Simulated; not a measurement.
# AuHgCl6Cs2, a composed functional: a self-consistent calculation at fixed positions

Program: an electronic-structure code (development build), plane waves with its own PAW datasets. The cell is a known structure type with other elements put in, at an estimated volume, with no exact symmetry. It was generated, and needn't be a real material.

## Input

Lengths are in Å, energies in eV and positions fractional. Keys for the starting density, mixing and convergence are left out.

```yaml
crystal:
  lattice:
    - [-0.01236944, 7.56870743, -0.02280229]
    - [7.651652, -0.01236944, 0.06394029]
    - [3.77286417, 3.79485057, -5.52788134]
  atoms:
    - { symbol: Au, position: [0.97235, 0.009207, 0.005326] }
    - { symbol: Hg, position: [0.499592, 0.505394, 0.017085] }
    - { symbol: Cl, position: [0.243833, 0.242095, 0.480603] }
    - { symbol: Cl, position: [0.67234, 0.683684, 0.61375] }
    - { symbol: Cs, position: [0.735168, 0.229122, 0.539731] }
    - { symbol: Cs, position: [0.280453, 0.753662, 0.473147] }
    - { symbol: Cl, position: [0.188151, 0.208231, 0.991694] }
    - { symbol: Cl, position: [0.259811, 0.788049, 0.989721] }
    - { symbol: Cl, position: [0.778101, 0.792414, 0.978609] }
    - { symbol: Cl, position: [0.759246, 0.205596, 0.014372] }
kpoints:
  mp_grid: { grid: [3, 3, 3], shift: [0.5, 0.0, 0.0] }
magnetization:
  spin_polarized: false
scf:
  occupations: { method: fermi_dirac }
  lower_state_search: "off"
hamiltonian:
  pseudopotentials: { kind: paw }
  xc: { exchange: { b88: 0.49, rpbe: 0.51 }, correlation: pbe }
basis:
  ecutwfc: 420
```

## Result

- Free energy: -44901.6233 eV per cell, -4490.1623 eV per atom (its zero depends on the PAW datasets)
- Energy extrapolated to zero smearing: -44901.5708 eV per cell
- Valence electrons: 99
- k-points at the start of the run: 14
- Spin: not polarised

Electrons near each atom are the smooth valence density's integral over a sphere (radii in Å: Au 1.40, Hg 1.40, Cl 1.28, Cs 1.40). The spheres may overlap, only waves up to 11 Å⁻¹ are summed, and the values aren't ionic charges.

| Atom | Electrons |
|---|---|
| Au 1 | 18.10 |
| Hg 2 | 18.54 |
| Cl 3 | 6.17 |
| Cl 4 | 6.29 |
| Cs 5 | 6.69 |
| Cs 6 | 6.69 |
| Cl 7 | 6.39 |
| Cl 8 | 6.18 |
| Cl 9 | 6.27 |
| Cl 10 | 6.35 |

Long-wave Fourier components of the smooth valence density, as its integral over the cell times exp(-iG·r), in electrons:

| h k l | d, Å | Re | Im |
|---|---|---|---|
| 0 1 0 | 6.349 | 4.29 | -0.75 |
| 1 0 1 | 6.270 | -0.44 | 4.79 |
| 0 1 1 | 6.250 | 3.02 | 1.49 |
| 1 0 0 | 6.235 | -2.30 | 2.49 |
| 0 0 1 | 5.548 | 33.9 | 2.14 |
| 1 -1 0 | 5.389 | 32.1 | 8.01 |
| 1 1 1 | 5.372 | 33.2 | -0.87 |
| 1 -1 1 | 3.897 | 29.1 | 5.40 |
| 1 1 0 | 3.874 | 30.8 | -4.09 |
| 1 1 2 | 3.845 | 29.6 | -5.78 |
| 1 -1 -1 | 3.835 | 28.6 | 3.29 |
| 0 2 1 | 3.825 | 29.4 | -3.39 |
| 2 0 1 | 3.784 | 28.4 | 2.43 |
| 0 1 -1 | 3.352 | 6.20 | 0.79 |

This state isn't known to be the ground state.
